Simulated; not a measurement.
# C2H5Cl, r2SCAN0: a self-consistent calculation at fixed positions

Program: an electronic-structure code (development build), plane waves with its own PAW datasets. The system is an isolated atom, molecule or cluster in a periodic box.

## Input

Lengths are in Å, energies in eV and positions fractional. Keys for the starting density, mixing and convergence are left out.

```yaml
crystal:
  lattice:
    - [14.873694, 0.0, 0.0]
    - [0.0, 14.299854, 0.0]
    - [0.0, 0.0, 14.485332]
  atoms:
    - { symbol: C, position: [0.543836779, 0.471895283, 0.464520774] }
    - { symbol: C, position: [0.498853788, 0.528230417, 0.531430988] }
    - { symbol: H, position: [0.515621323, 0.463329881, 0.401254027] }
    - { symbol: H, position: [0.554633633, 0.406458546, 0.491150135] }
    - { symbol: H, position: [0.609222976, 0.497888302, 0.45718393] }
    - { symbol: H, position: [0.527375719, 0.541442909, 0.598745973] }
    - { symbol: Cl, position: [0.390777024, 0.472951348, 0.556111715] }
    - { symbol: H, position: [0.487470849, 0.593541454, 0.503934526] }
kpoints:
  mp_grid: { grid: [1, 1, 1], shift: [0, 0, 0] }
magnetization:
  spin_polarized: false
scf:
  occupations: { method: fermi_dirac, width: 0.0111 }
hamiltonian:
  pseudopotentials: { kind: paw }
  xc: r2scan0
basis:
  ecutwfc: 500
```

## Result

- Free energy: -1667.5819 eV per cell, -208.4477 eV per atom (its zero depends on the PAW datasets)
- Valence electrons: 20
- k-points at the start of the run: 1
- Spin: not polarised

Electrons near each atom are the smooth valence density's integral over a sphere (radii in Å: C 1.06, H 0.66, Cl 1.28). The spheres may overlap, only waves up to 11 Å⁻¹ are summed, and the values aren't ionic charges.

| Atom | Electrons |
|---|---|
| C 1 | 5.01 |
| C 2 | 4.68 |
| H 3 | 0.98 |
| H 4 | 0.97 |
| H 5 | 0.94 |
| H 6 | 0.90 |
| Cl 7 | 6.33 |
| H 8 | 0.97 |

Long-wave Fourier components of the smooth valence density, as its integral over the cell times exp(-iG·r), in electrons:

| h k l | d, Å | Re | Im |
|---|---|---|---|
| 1 0 0 | 14.874 | -17.5 | -2.30 |
| 0 0 1 | 14.485 | -18.5 | 2.00 |
| 0 1 0 | 14.300 | -18.9 | -1.20 |
| 1 0 1 | 10.377 | 18.1 | 0.52 |
| 1 0 -1 | 10.377 | 14.4 | 3.52 |
| 1 1 0 | 10.308 | 16.2 | 3.06 |
| 1 -1 0 | 10.308 | 16.8 | 1.34 |
| 0 1 1 | 10.177 | 17.3 | -0.81 |
| 0 1 -1 | 10.177 | 17.7 | 2.99 |
| 1 1 1 | 8.399 | -16.6 | -1.61 |
| 1 1 -1 | 8.399 | -13.5 | -3.81 |
| 1 -1 1 | 8.399 | -17.6 | 0.58 |
| 1 -1 -1 | 8.399 | -13.5 | -2.90 |
| 2 0 0 | 7.437 | 11.5 | 2.60 |

This state isn't known to be the ground state.
